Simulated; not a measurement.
# CoGa15N16, r2SCAN +U: a self-consistent calculation at fixed positions

Program: an electronic-structure code (development build), plane waves with its own PAW datasets. The cell is a crystal's, with a point defect. It was generated, and needn't be a real material.

## Input

Lengths are in Å, energies in eV and positions fractional. Keys for the starting density, mixing and convergence are left out.

```yaml
crystal:
  lattice:
    - [-4.54941484, 4.54941484, 4.54941484]
    - [4.54941484, -4.54941484, 4.54941484]
    - [4.54941484, 4.54941484, -4.54941484]
  atoms:
    - { symbol: Co, position: [0.0, 0.0, 0.0], spin: 4.0 }
    - { symbol: Ga, position: [0.0, 0.25, 0.75] }
    - { symbol: Ga, position: [0.0, 0.5, 0.5] }
    - { symbol: Ga, position: [0.0, 0.75, 0.25] }
    - { symbol: Ga, position: [0.25, 0.0, 0.75] }
    - { symbol: Ga, position: [0.25, 0.25, 0.5] }
    - { symbol: Ga, position: [0.25, 0.5, 0.25] }
    - { symbol: Ga, position: [0.25, 0.75, 0.0] }
    - { symbol: Ga, position: [0.5, 0.0, 0.5] }
    - { symbol: Ga, position: [0.5, 0.25, 0.25] }
    - { symbol: Ga, position: [0.5, 0.5, 0.0] }
    - { symbol: Ga, position: [0.5, 0.75, 0.75] }
    - { symbol: Ga, position: [0.75, 0.0, 0.25] }
    - { symbol: Ga, position: [0.75, 0.25, 0.0] }
    - { symbol: Ga, position: [0.75, 0.5, 0.75] }
    - { symbol: Ga, position: [0.75, 0.75, 0.5] }
    - { symbol: "N", position: [0.250446364, 0.250446364, 0.250446364] }
    - { symbol: "N", position: [0.25, 0.5, 0.0] }
    - { symbol: "N", position: [0.25, 0.75, 0.75] }
    - { symbol: "N", position: [0.25, 0.0, 0.5] }
    - { symbol: "N", position: [0.5, 0.25, 0.0] }
    - { symbol: "N", position: [0.5, 0.5, 0.75] }
    - { symbol: "N", position: [0.5, 0.75, 0.5] }
    - { symbol: "N", position: [0.5, 0.0, 0.25] }
    - { symbol: "N", position: [0.75, 0.25, 0.75] }
    - { symbol: "N", position: [0.75, 0.5, 0.5] }
    - { symbol: "N", position: [0.75, 0.75, 0.25] }
    - { symbol: "N", position: [0.749553636, 0.0, 0.0] }
    - { symbol: "N", position: [0.0, 0.25, 0.5] }
    - { symbol: "N", position: [0.0, 0.5, 0.25] }
    - { symbol: "N", position: [0.0, 0.749553636, 0.0] }
    - { symbol: "N", position: [0.0, 0.0, 0.749553636] }
kpoints:
  mp_grid: { grid: [3, 3, 3], shift: [0.0, 0.0, 0.0] }
magnetization:
  spin_polarized: true
scf:
  occupations: { method: fermi_dirac, width: 0.0972 }
hamiltonian:
  pseudopotentials: { kind: paw }
  xc: r2scan
  hubbard:
    projectors: all-electron-ortho-atomic
    sites: [{ species: Co, l: d, u_eff: 2.7 }]
basis:
  ecutwfc: 500
```

## Result

- Free energy: -68159.1915 eV per cell, -2129.9747 eV per atom (its zero depends on the PAW datasets)
- Energy extrapolated to zero smearing: -68159.1912 eV per cell
- Valence electrons: 292
- k-points at the start of the run: 14 (the crystal's symmetry wasn't imposed)
- Spin: collinear

Electrons near each atom are the smooth valence density's integral over a sphere (radii in Å: Co 1.39, Ga 1.40, N 1.02). The spheres may overlap, only waves up to 11 Å⁻¹ are summed, and the values aren't ionic charges. The spin moments are the program's own, from other spheres that don't overlap.

| Atom | Electrons | Spin moment, μB |
|---|---|---|
| Co 1 | 16.84 | 2.78 |
| Ga 2 | 12.79 | 0.00 |
| Ga 3 | 12.79 | 0.00 |
| Ga 4 | 12.79 | 0.00 |
| Ga 5 | 12.79 | 0.00 |
| Ga 6 | 12.78 | 0.00 |
| Ga 7 | 12.79 | 0.00 |
| Ga 8 | 12.78 | 0.00 |
| Ga 9 | 12.79 | 0.00 |
| Ga 10 | 12.79 | 0.00 |
| Ga 11 | 12.79 | 0.00 |
| Ga 12 | 12.79 | 0.00 |
| Ga 13 | 12.79 | 0.00 |
| Ga 14 | 12.78 | 0.00 |
| Ga 15 | 12.79 | 0.00 |
| Ga 16 | 12.78 | 0.00 |
| N 17 | 4.97 | 0.15 |
| N 18 | 4.99 | 0.01 |
| N 19 | 4.99 | 0.01 |
| N 20 | 4.99 | 0.01 |
| N 21 | 4.99 | 0.01 |
| N 22 | 4.99 | 0.01 |
| N 23 | 4.99 | 0.01 |
| N 24 | 4.99 | 0.01 |
| N 25 | 4.99 | 0.01 |
| N 26 | 4.99 | 0.01 |
| N 27 | 4.99 | 0.01 |
| N 28 | 4.97 | 0.15 |
| N 29 | 4.99 | 0.01 |
| N 30 | 4.99 | 0.01 |
| N 31 | 4.97 | 0.15 |
| N 32 | 4.97 | 0.15 |

Eigenvalues of the Hubbard occupation matrices (spin up; spin down):

- Co 1 3d: 0.99 0.99 0.99 1.00 1.00; 0.11 0.20 0.38 0.38 0.99

Long-wave Fourier components of the smooth valence density, as its integral over the cell times exp(-iG·r), in electrons:

| h k l | d, Å | Re | Im |
|---|---|---|---|
| 0 0 1 | 6.434 | 3.85 | 0.00 |
| 0 1 0 | 6.434 | 3.86 | 0.00 |
| 0 1 -1 | 6.434 | 3.86 | 0.00 |
| 1 0 0 | 6.434 | 3.86 | 0.00 |
| 1 0 -1 | 6.434 | 3.86 | 0.00 |
| 1 -1 0 | 6.434 | 3.85 | 0.00 |
| 1 1 -1 | 4.549 | 3.70 | 0.00 |
| 1 -1 1 | 4.549 | 3.69 | 0.00 |
| 1 -1 -1 | 4.549 | 3.69 | 0.00 |
| 0 1 1 | 3.715 | 3.56 | 0.01 |
| 0 1 -2 | 3.715 | 3.56 | 0.01 |
| 0 2 -1 | 3.715 | 3.58 | 0.00 |
| 1 0 1 | 3.715 | 3.56 | 0.01 |
| 1 0 -2 | 3.715 | 3.56 | 0.02 |

This state isn't known to be the ground state.
